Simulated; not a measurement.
# GeBaAg2Se4, PBE: a self-consistent calculation at fixed positions

Program: an electronic-structure code (development build), plane waves with its own PAW datasets. The cell matches entry 1509698 of the Crystallography Open Database, at 1.010 times its volume per atom.

## Input

Lengths are in Å, energies in eV and positions fractional. Keys for the starting density, mixing and convergence are left out.

```yaml
crystal:
  lattice:
    - [-3.541168, 3.644021, 4.140728]
    - [3.541168, -3.644021, 4.140728]
    - [3.541168, 3.644021, -4.140728]
  atoms:
    - { symbol: Ge, position: [0.5, 0.5, 0.0] }
    - { symbol: Ba, position: [0.0, 0.0, 0.0] }
    - { symbol: Ag, position: [0.7092, 0.2092, 0.5] }
    - { symbol: Ag, position: [0.2908, 0.7908, 0.5] }
    - { symbol: Se, position: [0.85125, 0.85325, 0.384] }
    - { symbol: Se, position: [0.46925, 0.46725, 0.616] }
    - { symbol: Se, position: [0.14875, 0.53275, 0.002] }
    - { symbol: Se, position: [0.53075, 0.14675, 0.998] }
kpoints:
  mp_grid: { grid: [4, 4, 4], shift: [0.0, 0.0, 0.0] }
magnetization:
  spin_polarized: false
scf:
  occupations: { method: fermi_dirac }
  lower_state_search: "off"
hamiltonian:
  pseudopotentials: { kind: paw }
  xc: pbe
basis:
  ecutwfc: 420
```

## Result

- Free energy: -47307.6884 eV per cell, -5913.4610 eV per atom (its zero depends on the PAW datasets)
- Energy extrapolated to zero smearing: -47307.6856 eV per cell
- Valence electrons: 126
- k-points at the start of the run: 18
- Spin: not polarised

Electrons near each atom are the smooth valence density's integral over a sphere (radii in Å: Ge 1.40, Ba 1.40, Ag 1.40, Se 1.40). The spheres may overlap, only waves up to 11 Å⁻¹ are summed, and the values aren't ionic charges.

| Atom | Electrons |
|---|---|
| Ge 1 | 13.17 |
| Ba 2 | 7.30 |
| Ag 3 | 17.98 |
| Ag 4 | 17.98 |
| Se 5 | 15.08 |
| Se 6 | 15.08 |
| Se 7 | 15.08 |
| Se 8 | 15.08 |

Long-wave Fourier components of the smooth valence density, as its integral over the cell times exp(-iG·r), in electrons:

| h k l | d, Å | Re | Im |
|---|---|---|---|
| 0 1 -1 | 5.471 | -24.6 | 0.00 |
| 1 0 0 | 5.471 | -24.6 | 0.00 |
| 0 1 0 | 5.383 | -7.45 | 0.00 |
| 1 0 -1 | 5.383 | -7.45 | 0.00 |
| 0 0 1 | 5.079 | -7.18 | 0.00 |
| 1 -1 0 | 5.079 | -7.18 | 0.00 |
| 1 1 -1 | 4.141 | -31.9 | 0.00 |
| 1 -1 1 | 3.644 | 7.72 | 0.00 |
| 1 -1 -1 | 3.541 | 6.69 | 0.00 |
| 0 2 -1 | 3.209 | 34.3 | -35.9 |
| 1 1 0 | 3.209 | 34.3 | 35.9 |
| 1 1 -2 | 3.209 | 34.3 | 35.9 |
| 2 0 -1 | 3.209 | 34.3 | -35.9 |
| 0 1 -2 | 3.018 | 6.32 | -23.5 |

This state isn't known to be the ground state.
